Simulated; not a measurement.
# TlCs2F6Sr, a composed functional: a self-consistent calculation at fixed positions

Program: an electronic-structure code (development build), plane waves with its own PAW datasets. The cell is a known structure type with other elements put in, then strained and with its atoms displaced. It was generated, and needn't be a real material.

## Input

Lengths are in Å, energies in eV and positions fractional. Keys for the starting density, mixing and convergence are left out.

```yaml
crystal:
  lattice:
    - [-0.184499, 4.655719, 4.934773]
    - [4.88698, -0.060421, 4.810695]
    - [4.886304, 4.530966, -0.059746]
  atoms:
    - { symbol: Tl, position: [0.549876, 0.507446, 0.463358] }
    - { symbol: Cs, position: [0.274424, 0.283339, 0.197111] }
    - { symbol: Cs, position: [0.803152, 0.725099, 0.739413] }
    - { symbol: F, position: [0.704817, 0.247399, 0.188243] }
    - { symbol: F, position: [0.246605, 0.765145, 0.249051] }
    - { symbol: F, position: [0.213899, 0.74379, 0.796867] }
    - { symbol: F, position: [0.75965, 0.234085, 0.73116] }
    - { symbol: F, position: [0.225716, 0.254579, 0.715021] }
    - { symbol: F, position: [0.729722, 0.781665, 0.243337] }
    - { symbol: Sr, position: [0.00374, 0.041058, 0.973392] }
kpoints:
  mp_grid: { grid: [3, 3, 3], shift: [0.5, 0.5, 0.0] }
magnetization:
  spin_polarized: false
scf:
  occupations: { method: cold, width: 0.0939 }
  lower_state_search: "off"
hamiltonian:
  pseudopotentials: { kind: paw }
  xc:
    exchange: { pbe: { weight: 1.0, kappa: 0.722, mu: 0.2617 } }
    correlation: pbe
basis:
  ecutwfc: 420
```

## Result

- Free energy: -31370.2950 eV per cell, -3137.0295 eV per atom (its zero depends on the PAW datasets)
- Energy extrapolated to zero smearing: -31370.2927 eV per cell
- Valence electrons: 83
- k-points at the start of the run: 14
- Spin: not polarised

Electrons near each atom are the smooth valence density's integral over a sphere (radii in Å: Tl 1.40, Cs 1.40, F 0.96, Sr 1.40). The spheres may overlap, only waves up to 11 Å⁻¹ are summed, and the values aren't ionic charges.

| Atom | Electrons |
|---|---|
| Tl 1 | 11.09 |
| Cs 2 | 6.69 |
| Cs 3 | 6.68 |
| F 4 | 6.69 |
| F 5 | 6.65 |
| F 6 | 6.66 |
| F 7 | 6.68 |
| F 8 | 6.69 |
| F 9 | 6.65 |
| Sr 10 | 8.29 |

Long-wave Fourier components of the smooth valence density, as its integral over the cell times exp(-iG·r), in electrons:

| h k l | d, Å | Re | Im |
|---|---|---|---|
| 1 0 0 | 5.739 | -0.89 | 2.52 |
| 0 1 0 | 5.553 | -3.04 | -1.49 |
| 0 0 1 | 5.540 | 1.52 | -0.74 |
| 1 1 1 | 5.460 | 2.15 | 2.32 |
| 0 1 1 | 4.973 | 18.9 | -0.68 |
| 1 1 0 | 4.900 | 17.6 | 0.77 |
| 1 0 1 | 4.621 | 16.7 | 7.19 |
| 1 0 -1 | 3.557 | 8.31 | -12.1 |
| 1 -1 0 | 3.452 | 8.23 | -1.87 |
| 1 2 1 | 3.428 | 9.90 | -7.90 |
| 2 1 1 | 3.383 | 5.74 | -3.91 |
| 0 1 -1 | 3.341 | 6.95 | -2.47 |
| 1 1 2 | 3.322 | 10.9 | 0.65 |
| 1 -1 -1 | 3.042 | -5.07 | 2.98 |

This state isn't known to be the ground state.
